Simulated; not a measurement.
# Pt2F8, r2SCAN: a self-consistent calculation at fixed positions

Program: an electronic-structure code (development build), plane waves with its own PAW datasets. The cell is strained, with displaced atoms. It was generated, and needn't be a real material.

## Input

Lengths are in Å, energies in eV and positions fractional. Keys for the starting density, mixing and convergence are left out.

```yaml
crystal:
  lattice:
    - [0.0072, 4.804057, 2.953031]
    - [-0.02136, -4.764898, 2.889384]
    - [4.9408, -0.004828, -2.933094]
  atoms:
    - { symbol: Pt, position: [0.979493, 0.997073, 0.972114] }
    - { symbol: Pt, position: [0.729774, 0.222352, 0.471424] }
    - { symbol: F, position: [0.28394, 0.027385, 0.34588] }
    - { symbol: F, position: [0.677476, 0.939406, 0.650213] }
    - { symbol: F, position: [0.719061, 0.918414, 0.183524] }
    - { symbol: F, position: [0.762902, 0.537271, 0.810869] }
    - { symbol: F, position: [0.781694, 0.532093, 0.319292] }
    - { symbol: F, position: [0.158444, 0.457682, 0.634337] }
    - { symbol: F, position: [0.180852, 0.386597, 0.149659] }
    - { symbol: F, position: [0.26253, 0.027441, 0.838723] }
kpoints:
  mp_grid: { grid: [4, 4, 4], shift: [0.5, 0.5, 0.0] }
magnetization:
  spin_polarized: false
scf:
  occupations: { method: methfessel_paxton, width: 0.0149 }
  lower_state_search: "off"
hamiltonian:
  pseudopotentials: { kind: paw }
  xc: r2scan
basis:
  ecutwfc: 500
```

## Result

- Free energy: -31540.9542 eV per cell, -3154.0954 eV per atom (its zero depends on the PAW datasets)
- Energy extrapolated to zero smearing: -31540.9542 eV per cell
- Valence electrons: 92
- k-points at the start of the run: 32
- Spin: not polarised

Electrons near each atom are the smooth valence density's integral over a sphere (radii in Å: Pt 1.40, F 0.96). The spheres may overlap, only waves up to 11 Å⁻¹ are summed, and the values aren't ionic charges.

| Atom | Electrons |
|---|---|
| Pt 1 | 17.46 |
| Pt 2 | 16.94 |
| F 3 | 6.64 |
| F 4 | 6.69 |
| F 5 | 6.68 |
| F 6 | 6.68 |
| F 7 | 6.59 |
| F 8 | 6.67 |
| F 9 | 6.84 |
| F 10 | 6.66 |

Long-wave Fourier components of the smooth valence density, as the integral over the cell of the density times exp(-iG·r), in electrons:

| h k l | d, Å | Re | Im |
|---|---|---|---|
| 0 0 1 | 4.934 | -2.21 | -0.83 |
| 1 -1 0 | 4.784 | 2.55 | 1.31 |
| 1 0 -1 | 4.473 | 12.8 | -14.4 |
| 1 0 0 | 4.470 | 13.9 | 15.9 |
| 0 1 -1 | 4.442 | 15.0 | 10.9 |
| 0 1 0 | 4.416 | 16.2 | -13.0 |
| 1 -1 1 | 3.445 | 27.6 | 0.77 |
| 1 -1 -1 | 3.424 | 26.0 | -1.29 |
| 1 1 -1 | 2.921 | 0.97 | -4.63 |
| 1 0 -2 | 2.752 | 10.5 | 3.82 |
| 0 1 -2 | 2.750 | 8.40 | -17.4 |
| 1 0 1 | 2.749 | 13.1 | -7.48 |
| 0 1 1 | 2.732 | 5.11 | 9.09 |
| 2 -1 0 | 2.709 | 8.95 | -3.86 |

This state isn't known to be the ground state.
